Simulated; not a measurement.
# ZnAg, a composed functional: a self-consistent calculation at fixed positions

Program: an electronic-structure code (development build), plane waves with its own PAW datasets. The cell is a known structure type with other elements put in, at an estimated volume. It was generated, and needn't be a real material.

## Input

Lengths are in Å, energies in eV and positions fractional. Keys for the starting density, mixing and convergence are left out.

```yaml
crystal:
  lattice:
    - [3.248361, 0.0, 0.0]
    - [0.0, 3.248361, 0.0]
    - [0.0, 0.0, 3.248361]
  atoms:
    - { symbol: Zn, position: [0.5, 0.5, 0.5] }
    - { symbol: Ag, position: [0.0, 0.0, 0.0] }
kpoints:
  mp_grid: { grid: [6, 6, 6], shift: [0.0, 0.0, 0.0] }
magnetization:
  spin_polarized: false
scf:
  occupations: { method: fermi_dirac }
  lower_state_search: "off"
hamiltonian:
  pseudopotentials: { kind: paw }
  xc:
    exchange: { pbe: { weight: 1.0, kappa: 1.037, mu: 0.2538 } }
    correlation: { pbe: { weight: 1.0, beta: 0.0359 } }
basis:
  ecutwfc: 420
```

## Result

- Free energy: -10981.6936 eV per cell, -5490.8468 eV per atom (its zero depends on the PAW datasets)
- Energy extrapolated to zero smearing: -10981.6789 eV per cell
- Valence electrons: 31
- k-points at the start of the run: 20
- Spin: not polarised

Electrons near each atom are the smooth valence density's integral over a sphere (radii in Å: Zn 1.40, Ag 1.40). The spheres may overlap, only waves up to 11 Å⁻¹ are summed, and the values aren't ionic charges.

| Atom | Electrons |
|---|---|
| Zn 1 | 11.11 |
| Ag 2 | 18.09 |

Long-wave Fourier components of the smooth valence density, as its integral over the cell times exp(-iG·r), in electrons:

| h k l | d, Å | Re | Im |
|---|---|---|---|
| 0 0 1 | 3.248 | 4.55 | 0.00 |
| 0 1 0 | 3.248 | 4.55 | 0.00 |
| 1 0 0 | 3.248 | 4.55 | 0.00 |
| 0 1 1 | 2.297 | 17.0 | 0.00 |
| 0 1 -1 | 2.297 | 17.0 | 0.00 |
| 1 0 1 | 2.297 | 17.0 | 0.00 |
| 1 0 -1 | 2.297 | 17.0 | 0.00 |
| 1 1 0 | 2.297 | 17.0 | 0.00 |
| 1 -1 0 | 2.297 | 17.0 | 0.00 |
| 1 1 1 | 1.875 | 1.57 | 0.00 |
| 1 1 -1 | 1.875 | 1.57 | 0.00 |
| 1 -1 1 | 1.875 | 1.57 | 0.00 |
| 1 -1 -1 | 1.875 | 1.57 | 0.00 |
| 0 0 2 | 1.624 | 11.3 | 0.00 |

This state isn't known to be the ground state.
